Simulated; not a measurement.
# CdInS2, a composed functional: a self-consistent calculation at fixed positions

Program: an electronic-structure code (development build), plane waves with its own PAW datasets. The cell is a known structure type with other elements put in, at an estimated volume. It was generated, and needn't be a real material.

## Input

Lengths are in Å, energies in eV and positions fractional. Keys for the starting density, mixing and convergence are left out.

```yaml
crystal:
  lattice:
    - [1.813889, 3.141745, 0.0]
    - [-1.813889, 3.141745, 0.0]
    - [0.0, 0.0, 6.777823]
  atoms:
    - { symbol: Cd, position: [0.0, 0.0, 0.0] }
    - { symbol: In, position: [0.0, 0.0, 0.5] }
    - { symbol: S, position: [0.3333, 0.3334, 0.245] }
    - { symbol: S, position: [0.6667, 0.6666, 0.755] }
kpoints:
  mp_grid: { grid: [4, 4, 2], shift: [0, 0, 0] }
magnetization:
  spin_polarized: false
scf:
  occupations: { method: fermi_dirac }
hamiltonian:
  pseudopotentials: { kind: paw }
  xc:
    exchange: pbe
    correlation: pbe
    exx: { coeff: 0.23, omega: 0.177 }
basis:
  ecutwfc: 420
```

## Result

The hybrid ran on the mesh above. Its free energy and density were then corrected to a 6×6×3 mesh, by adding the change that a PBE run showed between the two meshes.

- Free energy: -15665.6936 eV per cell, -3916.4234 eV per atom (its zero depends on the PAW datasets)
- Valence electrons: 45
- k-points at the start of the run: 14
- Spin: not polarised

Electrons near each atom are the smooth valence density's integral over a sphere (radii in Å: Cd 1.40, In 1.40, S 1.32). The spheres may overlap, only waves up to 11 Å⁻¹ are summed, and the values aren't ionic charges.

| Atom | Electrons |
|---|---|
| Cd 1 | 18.74 |
| In 2 | 11.42 |
| S 3 | 5.39 |
| S 4 | 5.39 |

Long-wave Fourier components of the smooth valence density, as its integral over the cell times exp(-iG·r), in electrons:

| h k l | d, Å | Re | Im |
|---|---|---|---|
| 0 0 1 | 6.778 | 7.18 | 0.00 |
| 0 0 2 | 3.389 | 16.3 | 0.00 |
| 0 1 0 | 3.142 | 18.8 | 0.00 |
| 1 0 0 | 3.142 | 18.9 | 0.00 |
| 1 1 0 | 3.142 | 18.9 | 0.00 |
| 0 1 1 | 2.850 | 1.55 | 0.00 |
| 0 1 -1 | 2.850 | 9.87 | 0.00 |
| 1 0 1 | 2.850 | 1.55 | 0.00 |
| 1 0 -1 | 2.850 | 9.86 | 0.00 |
| 1 1 1 | 2.850 | 9.86 | 0.00 |
| 1 1 -1 | 2.850 | 1.55 | 0.00 |
| 0 1 2 | 2.304 | 17.9 | 0.00 |
| 0 1 -2 | 2.304 | 18.2 | 0.00 |
| 1 0 2 | 2.304 | 17.9 | 0.00 |

This state isn't known to be the ground state.
